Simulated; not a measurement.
# Sr2SbMnO6, PBE: a self-consistent calculation at fixed positions

Program: an electronic-structure code (development build), plane waves with its own PAW datasets. The cell is strained, with displaced atoms. It was generated, and needn't be a real material.

## Input

Lengths are in Å, energies in eV and positions fractional. Keys for the starting density, mixing and convergence are left out.

```yaml
crystal:
  lattice:
    - [0.009858, 5.421299, 0.022616]
    - [5.462893, 0.009858, -0.046061]
    - [2.769879, 2.699128, -4.107906]
  atoms:
    - { symbol: Sr, position: [0.276233, 0.756205, 0.509868] }
    - { symbol: Sr, position: [0.734138, 0.285582, 0.517387] }
    - { symbol: Sb, position: [0.026313, 0.978417, 0.025701] }
    - { symbol: Mn, position: [0.468782, 0.498416, 0.035557] }
    - { symbol: O, position: [0.760094, 0.790408, 0.496289] }
    - { symbol: O, position: [0.257359, 0.233452, 0.493629] }
    - { symbol: O, position: [0.252872, 0.262476, 0.975529] }
    - { symbol: O, position: [0.275628, 0.816858, 0.929537] }
    - { symbol: O, position: [0.746065, 0.816911, 0.956115] }
    - { symbol: O, position: [0.739397, 0.253917, 0.979582] }
kpoints:
  mp_grid: { grid: [4, 4, 5], shift: [0.5, 0.5, 0.0] }
magnetization:
  spin_polarized: false
scf:
  occupations: { method: fermi_dirac }
  lower_state_search: "off"
hamiltonian:
  pseudopotentials: { kind: paw }
  xc: pbe
basis:
  ecutwfc: 420
```

## Result

- Free energy: -20877.4088 eV per cell, -2087.7409 eV per atom (its zero depends on the PAW datasets)
- Energy extrapolated to zero smearing: -20877.2581 eV per cell
- Valence electrons: 86
- k-points at the start of the run: 40
- Spin: not polarised

Electrons near each atom are the smooth valence density's integral over a sphere (radii in Å: Sr 1.40, Sb 1.40, Mn 1.40, O 0.95). The spheres may overlap, only waves up to 11 Å⁻¹ are summed, and the values aren't ionic charges.

| Atom | Electrons |
|---|---|
| Sr 1 | 8.08 |
| Sr 2 | 8.10 |
| Sb 3 | 14.96 |
| Mn 4 | 15.09 |
| O 5 | 5.72 |
| O 6 | 5.70 |
| O 7 | 5.86 |
| O 8 | 6.04 |
| O 9 | 5.68 |
| O 10 | 5.65 |

Long-wave Fourier components of the smooth valence density, as the integral over the cell of the density times exp(-iG·r), in electrons:

| h k l | d, Å | Re | Im |
|---|---|---|---|
| 0 1 1 | 4.580 | 0.29 | 2.01 |
| 1 0 0 | 4.538 | -4.21 | -4.04 |
| 0 1 0 | 4.510 | 3.30 | 0.41 |
| 1 0 1 | 4.504 | -0.89 | -3.40 |
| 0 0 1 | 4.096 | 19.3 | 1.52 |
| 1 1 1 | 3.855 | 20.1 | 0.30 |
| 1 -1 0 | 3.841 | 19.5 | -1.11 |
| 1 -1 -1 | 2.826 | 16.9 | 5.79 |
| 1 1 2 | 2.815 | 16.8 | -6.59 |
| 1 1 0 | 2.799 | 17.5 | 1.42 |
| 1 -1 1 | 2.777 | 16.9 | -4.44 |
| 0 2 1 | 2.731 | 17.0 | -1.16 |
| 2 0 1 | 2.711 | 16.3 | -7.51 |
| 0 1 2 | 2.459 | -0.76 | 2.56 |

This state isn't known to be the ground state. Spin polarisation was switched off, and a magnetic state may lie much lower.
